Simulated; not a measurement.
# Sc10Sn6, r2SCAN: a self-consistent calculation at fixed positions

Program: an electronic-structure code (development build), plane waves with its own PAW datasets. The cell is strained, with displaced atoms. It was generated, and needn't be a real material.

## Input

Lengths are in Å, energies in eV and positions fractional. Keys for the starting density, mixing and convergence are left out.

```yaml
crystal:
  lattice:
    - [8.27616, 0.107334, 0.021782]
    - [-4.045126, 6.91576, 0.041737]
    - [0.015796, 0.044069, 6.005572]
  atoms:
    - { symbol: Sc, position: [0.20277, 0.981009, 0.2593] }
    - { symbol: Sc, position: [0.212099, 0.239776, 0.768416] }
    - { symbol: Sc, position: [0.971034, 0.24031, 0.253549] }
    - { symbol: Sc, position: [0.815453, 0.039925, 0.787418] }
    - { symbol: Sc, position: [0.775771, 0.741624, 0.285462] }
    - { symbol: Sc, position: [0.044182, 0.797039, 0.766877] }
    - { symbol: Sc, position: [0.324485, 0.675692, 0.974118] }
    - { symbol: Sc, position: [0.636947, 0.348743, 0.522934] }
    - { symbol: Sc, position: [0.655096, 0.318546, 0.944128] }
    - { symbol: Sc, position: [0.305152, 0.661338, 0.521592] }
    - { symbol: Sn, position: [0.632532, 0.018689, 0.243298] }
    - { symbol: Sn, position: [0.554091, 0.567327, 0.699499] }
    - { symbol: Sn, position: [0.00709, 0.596756, 0.254361] }
    - { symbol: Sn, position: [0.444104, 0.040451, 0.723283] }
    - { symbol: Sn, position: [0.341025, 0.372082, 0.26834] }
    - { symbol: Sn, position: [0.015954, 0.399276, 0.658493] }
kpoints:
  mp_grid: { grid: [3, 3, 3], shift: [0.0, 0.0, 0.0] }
magnetization:
  spin_polarized: false
scf:
  occupations: { method: fermi_dirac }
  lower_state_search: "off"
hamiltonian:
  pseudopotentials: { kind: paw }
  xc: r2scan
basis:
  ecutwfc: 500
```

## Result

- Free energy: -57640.6718 eV per cell, -3602.5420 eV per atom (its zero depends on the PAW datasets)
- Energy extrapolated to zero smearing: -57640.5104 eV per cell
- Valence electrons: 194
- k-points at the start of the run: 14
- Spin: not polarised

Electrons near each atom are the smooth valence density's integral over a sphere (radii in Å: Sc 1.40, Sn 1.40). The spheres may overlap, only waves up to 11 Å⁻¹ are summed, and the values aren't ionic charges.

| Atom | Electrons |
|---|---|
| Sc 1 | 9.52 |
| Sc 2 | 9.67 |
| Sc 3 | 9.82 |
| Sc 4 | 9.53 |
| Sc 5 | 9.47 |
| Sc 6 | 9.43 |
| Sc 7 | 9.58 |
| Sc 8 | 10.01 |
| Sc 9 | 9.75 |
| Sc 10 | 9.94 |
| Sn 11 | 12.54 |
| Sn 12 | 12.69 |
| Sn 13 | 12.70 |
| Sn 14 | 12.73 |
| Sn 15 | 12.54 |
| Sn 16 | 12.84 |

Long-wave Fourier components of the smooth valence density, as the integral over the cell of the density times exp(-iG·r), in electrons:

| h k l | d, Å | Re | Im |
|---|---|---|---|
| 1 0 0 | 7.198 | -3.77 | -6.84 |
| 1 -1 0 | 7.034 | -12.6 | 3.56 |
| 0 1 0 | 6.967 | -12.5 | -10.3 |
| 0 0 1 | 6.005 | -12.7 | 4.58 |
| 1 0 1 | 4.638 | 3.59 | -9.38 |
| 1 0 -1 | 4.584 | -2.68 | 12.0 |
| 0 1 1 | 4.582 | 17.4 | -0.65 |
| 1 -1 -1 | 4.574 | -2.70 | 0.96 |
| 1 -1 1 | 4.560 | 0.17 | -0.19 |
| 0 1 -1 | 4.516 | 6.10 | 2.31 |
| 2 -1 0 | 4.137 | -5.00 | 2.30 |
| 1 1 0 | 4.096 | 2.28 | 11.4 |
| 1 -2 0 | 4.006 | -14.0 | -0.09 |
| 2 0 0 | 3.599 | 3.51 | -7.97 |

This state isn't known to be the ground state.
